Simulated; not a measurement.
# Cu2As2Mg2Ag2S2, r2SCAN +U: a self-consistent calculation at fixed positions

Program: an electronic-structure code (development build), plane waves with its own PAW datasets. The cell is a stack of two films. It was generated, and needn't be a real material.

## Input

Lengths are in Å, energies in eV and positions fractional. Keys for the starting density, mixing and convergence are left out.

```yaml
crystal:
  lattice:
    - [3.909524, 0.00183, -0.069727]
    - [0.00183, 4.015993, -0.076395]
    - [-0.211221, -0.231419, 11.542472]
  atoms:
    - { symbol: Cu, position: [0.564729, 0.687377, 0.272381], spin: 1.0 }
    - { symbol: Cu, position: [0.059385, 0.220385, 0.275676], spin: -1.0 }
    - { symbol: As, position: [0.110599, 0.694579, 0.109071] }
    - { symbol: As, position: [0.558727, 0.138816, 0.439788] }
    - { symbol: Mg, position: [0.076266, 0.645663, 0.412635] }
    - { symbol: Mg, position: [0.574574, 0.129222, 0.137781] }
    - { symbol: Ag, position: [0.877971, 0.168341, 0.661933] }
    - { symbol: Ag, position: [0.338795, 0.7519, 0.880028] }
    - { symbol: S, position: [0.268455, 0.698748, 0.685029] }
    - { symbol: S, position: [0.745377, 0.306544, 0.899665] }
kpoints:
  mp_grid: { grid: [5, 5, 2], shift: [0.0, 0.0, 0.5] }
magnetization:
  spin_polarized: true
scf:
  occupations: { method: cold, width: 0.0143 }
hamiltonian:
  pseudopotentials: { kind: paw }
  xc: r2scan
  hubbard:
    projectors: all-electron-ortho-atomic
    sites: [{ species: Cu, l: d, u_eff: 1.1 }]
basis:
  ecutwfc: 500
```

## Result

- Free energy: -43863.5214 eV per cell, -4386.3521 eV per atom (its zero depends on the PAW datasets)
- Energy extrapolated to zero smearing: -43863.5214 eV per cell
- Valence electrons: 138
- k-points at the start of the run: 25
- Spin: collinear
- Total spin moment of the cell: about -0.8 μB

Electrons near each atom are the smooth valence density's integral over a sphere (radii in Å: Cu 1.40, As 1.40, Mg 1.40, Ag 1.40, S 1.32). The spheres may overlap, only waves up to 11 Å⁻¹ are summed, and the values aren't ionic charges. The spin moments are the program's own, from other spheres that don't overlap.

| Atom | Electrons | Spin moment, μB |
|---|---|---|
| Cu 1 | 18.68 | -0.01 |
| Cu 2 | 18.62 | -0.01 |
| As 3 | 14.04 | -0.04 |
| As 4 | 14.04 | -0.03 |
| Mg 5 | 9.09 | 0.00 |
| Mg 6 | 9.15 | 0.00 |
| Ag 7 | 17.97 | -0.06 |
| Ag 8 | 18.13 | -0.10 |
| S 9 | 5.35 | -0.15 |
| S 10 | 5.20 | -0.18 |

Long-wave Fourier components of the smooth valence density, as its integral over the cell times exp(-iG·r), in electrons:

| h k l | d, Å | Re | Im |
|---|---|---|---|
| 0 0 1 | 11.530 | -3.73 | -26.8 |
| 0 0 2 | 5.765 | -27.0 | 8.49 |
| 0 1 0 | 4.014 | 5.93 | 3.52 |
| 1 0 0 | 3.908 | 0.50 | -5.02 |
| 0 0 3 | 3.844 | 5.29 | 11.1 |
| 0 1 -1 | 3.837 | -7.58 | 15.6 |
| 0 1 1 | 3.745 | -4.84 | 26.8 |
| 1 0 -1 | 3.742 | -4.04 | -17.1 |
| 1 0 1 | 3.661 | -5.65 | -10.8 |
| 0 1 -2 | 3.356 | 15.0 | 11.0 |
| 1 0 -2 | 3.290 | -17.9 | 14.5 |
| 0 1 2 | 3.235 | -11.4 | -4.05 |
| 1 0 2 | 3.182 | 5.51 | -20.2 |
| 0 0 4 | 2.883 | -17.4 | 12.8 |

This state isn't known to be the ground state.
